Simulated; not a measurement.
# Mg2CdSe4, r2SCAN: a self-consistent calculation at fixed positions

Program: an electronic-structure code (development build), plane waves with its own PAW datasets. The cell is a known structure type with other elements put in, then strained and with its atoms displaced. It was generated, and needn't be a real material.

## Input

Lengths are in Å, energies in eV and positions fractional. Keys for the starting density, mixing and convergence are left out.

```yaml
crystal:
  lattice:
    - [0.004375, 5.582471, 0.028099]
    - [5.566198, 0.004375, -0.047121]
    - [2.829617, 2.766988, -5.248293]
  atoms:
    - { symbol: Mg, position: [0.739084, 0.242418, 0.526936] }
    - { symbol: Cd, position: [0.97801, 0.006698, 0.010061] }
    - { symbol: Se, position: [0.381523, 0.428301, 0.745302] }
    - { symbol: Se, position: [0.67111, 0.076501, 0.262654] }
    - { symbol: Se, position: [0.935009, 0.860829, 0.7039] }
    - { symbol: Se, position: [0.111168, 0.643345, 0.260493] }
    - { symbol: Mg, position: [0.519029, 0.473699, 0.97466] }
kpoints:
  mp_grid: { grid: [4, 4, 4], shift: [0.0, 0.5, 0.0] }
magnetization:
  spin_polarized: false
scf:
  occupations: { method: fermi_dirac, width: 0.0747 }
  lower_state_search: "off"
hamiltonian:
  pseudopotentials: { kind: paw }
  xc: r2scan
basis:
  ecutwfc: 500
```

## Result

- Free energy: -34033.8196 eV per cell, -4861.9742 eV per atom (its zero depends on the PAW datasets)
- Energy extrapolated to zero smearing: -34033.7700 eV per cell
- Valence electrons: 104
- k-points at the start of the run: 32
- Spin: not polarised

Electrons near each atom are the smooth valence density's integral over a sphere (radii in Å: Mg 1.40, Cd 1.40, Se 1.40). The spheres may overlap, only waves up to 11 Å⁻¹ are summed, and the values aren't ionic charges.

| Atom | Electrons |
|---|---|
| Mg 1 | 9.30 |
| Cd 2 | 19.51 |
| Se 3 | 15.29 |
| Se 4 | 15.71 |
| Se 5 | 15.08 |
| Se 6 | 15.15 |
| Mg 7 | 9.48 |

Long-wave Fourier components of the smooth valence density, as its integral over the cell times exp(-iG·r), in electrons:

| h k l | d, Å | Re | Im |
|---|---|---|---|
| 0 0 1 | 5.238 | 10.7 | 1.23 |
| 0 1 1 | 4.950 | 7.57 | -6.70 |
| 1 0 0 | 4.947 | 14.3 | 11.1 |
| 1 0 1 | 4.906 | 11.3 | -11.1 |
| 0 1 0 | 4.881 | 8.98 | -1.55 |
| 1 1 1 | 3.945 | 15.9 | 4.86 |
| 1 -1 0 | 3.938 | 15.5 | 2.97 |
| 1 -1 -1 | 3.177 | 19.7 | -38.5 |
| 1 1 2 | 3.159 | 23.9 | -43.3 |
| 1 1 0 | 3.144 | 35.6 | 46.3 |
| 1 -1 1 | 3.119 | 31.8 | 41.3 |
| 0 1 2 | 2.981 | 9.99 | -20.8 |
| 1 0 -1 | 2.974 | -0.64 | -1.86 |
| 1 0 2 | 2.947 | 6.13 | 1.98 |

This state isn't known to be the ground state.
